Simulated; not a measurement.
# Rh3Hf, PBEsol +U with spin-orbit coupling: a self-consistent calculation at fixed positions

Program: an electronic-structure code (development build), plane waves with its own PAW datasets. The cell matches entry 1537856 of the Crystallography Open Database, at 0.978 times its volume per atom.

## Input

Lengths are in Å, energies in eV and positions fractional. Keys for the starting density, mixing and convergence are left out.

```yaml
crystal:
  lattice:
    - [3.88140444, 0.0, 0.0]
    - [0.0, 3.88140444, 0.0]
    - [0.0, 0.0, 3.88140444]
  atoms:
    - { symbol: Rh, position: [0.0, 0.5, 0.5], spin: 1, spin_axis: [1.0, 0.0, 0.0] }
    - { symbol: Rh, position: [0.5, 0.0, 0.5], spin: 1, spin_axis: [-0.5, 0.86602, 0.0] }
    - { symbol: Rh, position: [0.5, 0.5, 0.0], spin: 1, spin_axis: [-0.49999, -0.86603, 0.0] }
    - { symbol: Hf, position: [0.0, 0.0, 0.0] }
kpoints:
  mp_grid: { grid: [5, 5, 5], shift: [0.0, 0.0, 0.0] }
magnetization:
  noncollinear: true
  spin_orbit: true
scf:
  occupations: { method: cold, width: 0.0672 }
hamiltonian:
  pseudopotentials: { kind: paw_fr }
  xc: pbesol
  hubbard:
    projectors: all-electron-ortho-atomic
    sites: [{ species: Rh, l: d, u_eff: 3.59 }]
basis:
  ecutwfc: 420
```

## Result

- Free energy: -34633.3172 eV per cell, -8658.3293 eV per atom (its zero depends on the PAW datasets)
- Energy extrapolated to zero smearing: -34633.3177 eV per cell
- Valence electrons: 77
- k-points at the start of the run: 39
- Spin: spinor wavefunctions
- Total spin moment of the cell: about (0.1, 0.2, 0.0) μB

Electrons near each atom are the smooth valence density's integral over a sphere (radii in Å: Rh 1.40, Hf 1.40). The spheres may overlap, only waves up to 11 Å⁻¹ are summed, and the values aren't ionic charges. The spin moments are the program's own, under a smooth weight round each atom that overlaps its neighbours', so an atom can show some of a neighbour's spin and they needn't add up to the total.

| Atom | Electrons | Spin moment (x, y, z), μB |
|---|---|---|
| Rh 1 | 16.55 | 0.02, 0.04, 0.00 |
| Rh 2 | 16.55 | 0.02, 0.05, 0.00 |
| Rh 3 | 16.55 | 0.02, 0.04, 0.00 |
| Hf 4 | 24.21 | 0.00, 0.00, 0.00 |

Eigenvalues of the Hubbard occupation matrices (spin and orbital together):

- Rh 1 4d: 0.74 0.74 0.76 0.77 0.80 0.84 0.90 0.91 0.94 0.94
- Rh 2 4d: 0.74 0.74 0.76 0.77 0.80 0.84 0.90 0.91 0.94 0.94
- Rh 3 4d: 0.74 0.74 0.76 0.77 0.80 0.84 0.90 0.90 0.94 0.94

Long-wave Fourier components of the smooth valence density, as its integral over the cell times exp(-iG·r), in electrons:

| h k l | d, Å | Re | Im |
|---|---|---|---|
| 0 0 1 | 3.881 | 7.22 | 0.00 |
| 0 1 0 | 3.881 | 7.22 | 0.00 |
| 1 0 0 | 3.881 | 7.22 | 0.00 |
| 0 1 1 | 2.745 | 6.40 | 0.00 |
| 0 1 -1 | 2.745 | 6.40 | 0.00 |
| 1 0 1 | 2.745 | 6.40 | 0.00 |
| 1 0 -1 | 2.745 | 6.40 | 0.00 |
| 1 1 0 | 2.745 | 6.40 | 0.00 |
| 1 -1 0 | 2.745 | 6.40 | 0.00 |
| 1 1 1 | 2.241 | 37.2 | 0.00 |
| 1 1 -1 | 2.241 | 37.2 | 0.00 |
| 1 -1 1 | 2.241 | 37.2 | 0.00 |
| 1 -1 -1 | 2.241 | 37.2 | 0.00 |
| 0 0 2 | 1.941 | 30.7 | 0.00 |

This state isn't known to be the ground state.
